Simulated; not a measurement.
# Tl4O2, PBE: a self-consistent calculation at fixed positions

Program: an electronic-structure code (development build), plane waves with its own PAW datasets. The cell is a crystal's, with a point defect. It was generated, and needn't be a real material.

## Input

Lengths are in Å, energies in eV and positions fractional. Keys for the starting density, mixing and convergence are left out.

```yaml
crystal:
  lattice:
    - [1.769354, 3.044136, 0.049519]
    - [-1.760081, 3.038782, -0.049859]
    - [0.35342, -2.028345, 12.281107]
  atoms:
    - { symbol: Tl, position: [0.305248, 0.27238, 0.869704] }
    - { symbol: Tl, position: [0.702058, 0.715628, 0.126467] }
    - { symbol: O, position: [0.134198, 0.11317, 0.370351] }
    - { symbol: Tl, position: [0.905727, 0.855769, 0.634328] }
    - { symbol: Tl, position: [0.406215, 0.44463, 0.256799] }
    - { symbol: O, position: [0.599895, 0.57163, 0.745852] }
kpoints:
  mp_grid: { grid: [6, 6, 2], shift: [0.5, 0.5, 0.0] }
magnetization:
  spin_polarized: false
scf:
  occupations: { method: fermi_dirac }
  lower_state_search: "off"
hamiltonian:
  pseudopotentials: { kind: paw }
  xc: pbe
total_charge: 1
basis:
  ecutwfc: 420
```

## Result

- Free energy: -46914.4849 eV per cell, -7819.0808 eV per atom (its zero depends on the PAW datasets)
- Energy extrapolated to zero smearing: -46914.4413 eV per cell
- Valence electrons: 63
- k-points at the start of the run: 36
- Spin: not polarised

Electrons near each atom are the smooth valence density's integral over a sphere (radii in Å: Tl 1.40, O 0.95). The spheres may overlap, only waves up to 11 Å⁻¹ are summed, and the values aren't ionic charges.

| Atom | Electrons |
|---|---|
| Tl 1 | 11.13 |
| Tl 2 | 11.48 |
| O 3 | 5.32 |
| Tl 4 | 11.11 |
| Tl 5 | 11.45 |
| O 6 | 5.48 |

Long-wave Fourier components of the smooth valence density, as its integral over the cell times exp(-iG·r), in electrons:

| h k l | d, Å | Re | Im |
|---|---|---|---|
| 0 0 1 | 12.266 | 4.11 | -1.31 |
| 0 0 2 | 6.133 | -18.9 | -4.47 |
| 0 0 3 | 4.089 | -0.69 | 5.01 |
| 0 0 4 | 3.067 | -13.9 | 0.03 |
| 1 0 0 | 3.056 | -5.18 | -0.56 |
| 1 1 -1 | 3.031 | -5.37 | -0.03 |
| 0 1 -1 | 3.029 | -5.88 | -5.19 |
| 0 1 0 | 3.023 | -5.40 | 2.02 |
| 1 1 0 | 3.001 | -5.36 | 3.99 |
| 1 0 -1 | 2.989 | -6.26 | -4.09 |
| 1 0 1 | 2.942 | -10.7 | 3.77 |
| 1 1 -2 | 2.888 | -9.43 | -1.76 |
| 0 1 -2 | 2.865 | -11.6 | 0.78 |
| 0 1 1 | 2.850 | -6.96 | 1.68 |

This state isn't known to be the ground state.
